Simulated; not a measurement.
# Cd2C, PBE0: a self-consistent calculation at fixed positions

Program: an electronic-structure code (development build), plane waves with its own PAW datasets. The cell is a known structure type with other elements put in, then strained and with its atoms displaced. It was generated, and needn't be a real material.

## Input

Lengths are in Å, energies in eV and positions fractional. Keys for the starting density, mixing and convergence are left out.

```yaml
crystal:
  lattice:
    - [0.075999, 2.850957, 2.904589]
    - [2.933163, 0.063217, 2.917372]
    - [2.945748, 2.876324, 0.050632]
  atoms:
    - { symbol: Cd, position: [0.236945, 0.245647, 0.258761] }
    - { symbol: Cd, position: [0.751751, 0.750043, 0.745993] }
    - { symbol: C, position: [0.015589, 0.997887, 0.989428] }
kpoints:
  mp_grid: { grid: [3, 3, 3], shift: [0, 0, 0] }
magnetization:
  spin_polarized: false
scf:
  occupations: { method: fermi_dirac }
hamiltonian:
  pseudopotentials: { kind: paw }
  xc: pbe0
basis:
  ecutwfc: 420
```

## Result

The hybrid ran on the mesh above. Its free energy and density were then corrected to a 6×6×5 mesh, by adding the change that a PBE run showed between the two meshes.

- Free energy: -16762.3369 eV per cell, -5587.4456 eV per atom (its zero depends on the PAW datasets)
- Valence electrons: 44
- k-points at the start of the run: 14
- Spin: not polarised

Electrons near each atom are the smooth valence density's integral over a sphere (radii in Å: Cd 1.40, C 1.06). The spheres may overlap, only waves up to 11 Å⁻¹ are summed, and the values aren't ionic charges.

| Atom | Electrons |
|---|---|
| Cd 1 | 18.85 |
| Cd 2 | 18.86 |
| C 3 | 3.50 |

Long-wave Fourier components of the smooth valence density, as its integral over the cell times exp(-iG·r), in electrons:

| h k l | d, Å | Re | Im |
|---|---|---|---|
| 1 1 1 | 3.390 | 2.18 | -0.07 |
| 0 0 1 | 3.312 | 1.54 | 0.20 |
| 0 1 0 | 3.291 | 3.06 | 0.04 |
| 1 0 0 | 3.273 | 3.96 | -0.21 |
| 0 1 1 | 2.900 | -24.0 | 0.22 |
| 1 1 0 | 2.885 | -23.9 | -1.48 |
| 1 0 1 | 2.831 | -23.6 | -0.60 |
| 1 2 1 | 2.068 | 20.4 | 0.92 |
| 1 1 2 | 2.058 | 20.3 | 0.42 |
| 2 1 1 | 2.034 | 20.0 | 1.19 |
| 1 0 -1 | 2.023 | 19.8 | 0.78 |
| 0 1 -1 | 2.008 | 19.7 | 0.47 |
| 1 -1 0 | 1.995 | 19.5 | 0.29 |
| 1 2 2 | 1.772 | 0.61 | 0.04 |

This state isn't known to be the ground state.
